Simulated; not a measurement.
# Ni2SnV, PBEsol with spin-orbit coupling: a self-consistent calculation at fixed positions

Program: an electronic-structure code (development build), plane waves with its own PAW datasets. The cell matches entry 1522212 of the Crystallography Open Database, at 0.973 times its volume per atom.

## Input

Lengths are in Å, energies in eV and positions fractional. Keys for the starting density, mixing and convergence are left out.

```yaml
crystal:
  lattice:
    - [0.0, 2.990006, 2.990006]
    - [2.990006, 0.0, 2.990006]
    - [2.990006, 2.990006, 0.0]
  atoms:
    - { symbol: Ni, position: [0.25, 0.25, 0.25] }
    - { symbol: Ni, position: [0.75, 0.75, 0.75] }
    - { symbol: Sn, position: [0.0, 0.0, 0.0] }
    - { symbol: V, position: [0.5, 0.5, 0.5] }
kpoints:
  mp_grid: { grid: [5, 5, 5], shift: [0.0, 0.0, 0.0] }
magnetization:
  noncollinear: true
  spin_orbit: true
scf:
  occupations: { method: fermi_dirac, width: 0.0193 }
hamiltonian:
  pseudopotentials: { kind: paw_fr }
  xc: pbesol
basis:
  ecutwfc: 420
```

## Result

- Free energy: -20448.3443 eV per cell, -5112.0861 eV per atom (its zero depends on the PAW datasets)
- Energy extrapolated to zero smearing: -20448.3393 eV per cell
- Valence electrons: 63
- k-points at the start of the run: 10
- Spin: spinor wavefunctions, with every site's spin moment under 0.01 μB

Electrons near each atom are the smooth valence density's integral over a sphere (radii in Å: Ni 1.38, Sn 1.40, V 1.40). The spheres may overlap, only waves up to 11 Å⁻¹ are summed, and the values aren't ionic charges.

| Atom | Electrons |
|---|---|
| Ni 1 | 17.99 |
| Ni 2 | 17.99 |
| Sn 3 | 12.72 |
| V 4 | 12.31 |

Long-wave Fourier components of the smooth valence density, as its integral over the cell times exp(-iG·r), in electrons:

| h k l | d, Å | Re | Im |
|---|---|---|---|
| 0 0 1 | 3.453 | -0.02 | 0.00 |
| 0 1 0 | 3.453 | -0.02 | 0.00 |
| 1 0 0 | 3.453 | -0.02 | 0.00 |
| 1 1 1 | 3.453 | -0.02 | 0.00 |
| 0 1 1 | 2.990 | -10.8 | 0.00 |
| 1 0 1 | 2.990 | -10.8 | 0.00 |
| 1 1 0 | 2.990 | -10.8 | 0.00 |
| 1 2 1 | 2.114 | 33.5 | 0.00 |
| 2 1 1 | 2.114 | 33.5 | 0.00 |
| 0 1 -1 | 2.114 | 33.5 | 0.00 |
| 1 0 -1 | 2.114 | 33.5 | 0.00 |
| 1 1 2 | 2.114 | 33.5 | 0.00 |
| 1 -1 0 | 2.114 | 33.5 | 0.00 |
| 0 1 2 | 1.803 | -0.48 | 0.00 |

A later search on this cell and these settings reached a state 7.6 meV per atom lower, so the state above isn't the ground state.
